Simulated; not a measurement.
# Cs2Hg2Cl5, PBE: a self-consistent calculation at fixed positions

Program: an electronic-structure code (development build), plane waves with its own PAW datasets. The cell is a crystal's, with a point defect. It was generated, and needn't be a real material.

## Input

Lengths are in Å, energies in eV and positions fractional. Keys for the starting density, mixing and convergence are left out.

```yaml
crystal:
  lattice:
    - [5.235123, -0.043941, -5.433216]
    - [-0.032966, 5.308651, 0.010975]
    - [5.316579, -0.021991, 5.514672]
  atoms:
    - { symbol: Cs, position: [0.953439, 0.016621, 0.968097] }
    - { symbol: Cs, position: [0.476865, 0.99274, 0.488687] }
    - { symbol: Hg, position: [0.991406, 0.565465, 0.479698] }
    - { symbol: Hg, position: [0.481232, 0.526923, 0.98342] }
    - { symbol: Cl, position: [0.26867, 0.466975, 0.726428] }
    - { symbol: Cl, position: [0.714052, 0.466415, 0.288882] }
    - { symbol: Cl, position: [0.034513, 0.001671, 0.491919] }
    - { symbol: Cl, position: [0.490741, 0.01472, 0.037437] }
    - { symbol: Cl, position: [0.768647, 0.500989, 0.725657] }
kpoints:
  mp_grid: { grid: [3, 4, 3], shift: [0.0, 0.0, 0.0] }
magnetization:
  spin_polarized: false
scf:
  occupations: { method: fermi_dirac }
  lower_state_search: "off"
hamiltonian:
  pseudopotentials: { kind: paw }
  xc: pbe
basis:
  ecutwfc: 420
```

## Result

- Free energy: -44375.6878 eV per cell, -4930.6320 eV per atom (its zero depends on the PAW datasets)
- Energy extrapolated to zero smearing: -44375.6600 eV per cell
- Valence electrons: 93
- k-points at the start of the run: 19
- Spin: not polarised

Electrons near each atom are the smooth valence density's integral over a sphere (radii in Å: Cs 1.40, Hg 1.40, Cl 1.28). The spheres may overlap, only waves up to 11 Å⁻¹ are summed, and the values aren't ionic charges.

| Atom | Electrons |
|---|---|
| Cs 1 | 6.67 |
| Cs 2 | 6.69 |
| Hg 3 | 18.57 |
| Hg 4 | 18.47 |
| Cl 5 | 6.19 |
| Cl 6 | 6.18 |
| Cl 7 | 6.26 |
| Cl 8 | 6.18 |
| Cl 9 | 6.21 |

Long-wave Fourier components of the smooth valence density, as its integral over the cell times exp(-iG·r), in electrons:

| h k l | d, Å | Re | Im |
|---|---|---|---|
| 0 0 1 | 7.655 | -3.72 | 5.19 |
| 1 0 0 | 7.539 | -1.79 | 4.42 |
| 1 0 -1 | 5.473 | -38.0 | -0.76 |
| 0 1 0 | 5.308 | -25.5 | 6.29 |
| 1 0 1 | 5.275 | -27.3 | -0.75 |
| 0 1 -1 | 4.375 | 0.83 | 1.48 |
| 1 -1 0 | 4.365 | 1.72 | -8.38 |
| 0 1 1 | 4.350 | 1.83 | -10.1 |
| 1 1 0 | 4.316 | 1.92 | -1.03 |
| 0 0 2 | 3.827 | 32.8 | 6.93 |
| 1 -1 -1 | 3.819 | 32.3 | 8.26 |
| 1 1 -1 | 3.803 | 30.9 | -4.39 |
| 2 0 0 | 3.770 | 32.0 | 7.38 |
| 1 -1 1 | 3.765 | 20.0 | 20.0 |

This state isn't known to be the ground state.
